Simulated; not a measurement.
# ThPd2Ge2, r2SCAN: a self-consistent calculation at fixed positions

Program: an electronic-structure code (development build), plane waves with its own PAW datasets. The cell matches entry 1539345 of the Crystallography Open Database, at 1.016 times its volume per atom.

## Input

Lengths are in Å, energies in eV and positions fractional. Keys for the starting density, mixing and convergence are left out.

```yaml
crystal:
  lattice:
    - [0.0, 4.317591, 0.0]
    - [4.317591, 0.0, 0.0]
    - [2.158796, 2.158796, -5.078573]
  atoms:
    - { symbol: Th, position: [0.0, 0.0, 0.0] }
    - { symbol: Pd, position: [0.75, 0.25, 0.5] }
    - { symbol: Pd, position: [0.25, 0.75, 0.5] }
    - { symbol: Ge, position: [0.375, 0.375, 0.25] }
    - { symbol: Ge, position: [0.625, 0.625, 0.75] }
kpoints:
  mp_grid: { grid: [5, 5, 4], shift: [0.0, 0.0, 0.0] }
magnetization:
  spin_polarized: false
scf:
  occupations: { method: fermi_dirac }
  lower_state_search: "off"
hamiltonian:
  pseudopotentials: { kind: paw }
  xc: r2scan
basis:
  ecutwfc: 500
```

## Result

- Free energy: -35826.0511 eV per cell, -7165.2102 eV per atom (its zero depends on the PAW datasets)
- Energy extrapolated to zero smearing: -35826.0149 eV per cell
- Valence electrons: 76
- k-points at the start of the run: 33
- Spin: not polarised

Electrons near each atom are the smooth valence density's integral over a sphere (radii in Å: Th 1.40, Pd 1.40, Ge 1.40). The spheres may overlap, only waves up to 11 Å⁻¹ are summed, and the values aren't ionic charges.

| Atom | Electrons |
|---|---|
| Th 1 | 8.42 |
| Pd 2 | 17.55 |
| Pd 3 | 17.55 |
| Ge 4 | 13.27 |
| Ge 5 | 13.27 |

Long-wave Fourier components of the smooth valence density, as its integral over the cell times exp(-iG·r), in electrons:

| h k l | d, Å | Re | Im |
|---|---|---|---|
| 0 0 1 | 5.079 | -22.9 | 0.00 |
| 0 1 0 | 3.974 | -9.79 | 0.00 |
| 0 1 1 | 3.974 | -9.79 | 0.00 |
| 1 0 0 | 3.974 | -9.79 | 0.00 |
| 1 0 1 | 3.974 | -9.79 | 0.00 |
| 1 1 1 | 3.053 | -0.35 | 0.00 |
| 1 -1 0 | 3.053 | -0.34 | 0.00 |
| 0 1 2 | 2.664 | 15.5 | 0.00 |
| 0 1 -1 | 2.664 | 15.5 | 0.00 |
| 1 0 2 | 2.664 | 15.5 | 0.00 |
| 1 0 -1 | 2.664 | 15.5 | 0.00 |
| 1 1 0 | 2.617 | 23.4 | 0.00 |
| 1 1 2 | 2.617 | 23.4 | 0.00 |
| 1 -1 1 | 2.617 | 23.4 | 0.00 |

This state isn't known to be the ground state.
